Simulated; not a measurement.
# MnCl2, HSE06: a self-consistent calculation at fixed positions

Program: an electronic-structure code (development build), plane waves with its own PAW datasets. The cell matches entry 9009130 of the Crystallography Open Database, at 1.032 times its volume per atom.

## Input

Lengths are in Å, energies in eV and positions fractional. Keys for the starting density, mixing and convergence are left out.

```yaml
crystal:
  lattice:
    - [3.724351, 0.0, 0.0]
    - [-1.862175, 3.225383, 0.0]
    - [0.0, -2.150252, 5.883919]
  atoms:
    - { symbol: Mn, position: [0.0, 0.0, 0.0], spin: 4.5 }
    - { symbol: Cl, position: [0.25, 0.5, 0.75] }
    - { symbol: Cl, position: [0.75, 0.5, 0.25] }
kpoints:
  mp_grid: { grid: [3, 4, 2], shift: [0, 0, 0] }
magnetization:
  spin_polarized: true
scf:
  occupations: { method: gaussian, width: 0.0325 }
hamiltonian:
  pseudopotentials: { kind: paw }
  xc: hse06
basis:
  ecutwfc: 420
```

## Result

The hybrid ran on the mesh above. Its free energy and density were then corrected to a 6×6×3 mesh, by adding the change that a PBE run showed between the two meshes.

- Free energy: -6062.9491 eV per cell, -2020.9830 eV per atom (its zero depends on the PAW datasets)
- Valence electrons: 29
- Spin: collinear
- Total spin moment of the cell: about 5.0 μB

Electrons near each atom are the smooth valence density's integral over a sphere (radii in Å: Mn 1.40, Cl 1.28). The spheres may overlap, only waves up to 11 Å⁻¹ are summed, and the values aren't ionic charges. The spin moments are the program's own, from other spheres that don't overlap.

| Atom | Electrons | Spin moment, μB |
|---|---|---|
| Mn 1 | 13.72 | 4.56 |
| Cl 2 | 6.25 | 0.07 |
| Cl 3 | 6.25 | 0.07 |

Long-wave Fourier components of the smooth valence density, as its integral over the cell times exp(-iG·r), in electrons:

| h k l | d, Å | Re | Im |
|---|---|---|---|
| 0 0 1 | 5.884 | 13.2 | 0.00 |
| 0 1 -1 | 3.173 | 10.5 | 0.00 |
| 1 0 0 | 3.173 | 10.6 | 0.00 |
| 1 -1 0 | 3.173 | 10.6 | 0.00 |
| 1 0 -1 | 3.029 | 3.19 | 0.00 |
| 0 1 0 | 3.029 | 3.19 | 0.00 |
| 1 -1 1 | 3.029 | 3.19 | 0.00 |
| 0 0 2 | 2.942 | 3.38 | 0.00 |
| 0 1 -2 | 2.604 | 15.0 | 0.00 |
| 1 0 1 | 2.604 | 15.0 | 0.00 |
| 1 -1 -1 | 2.604 | 15.0 | 0.00 |
| 0 1 1 | 2.381 | 8.74 | 0.00 |
| 1 0 -2 | 2.381 | 8.74 | 0.00 |
| 1 -1 2 | 2.381 | 8.74 | 0.00 |

This state isn't known to be the ground state.
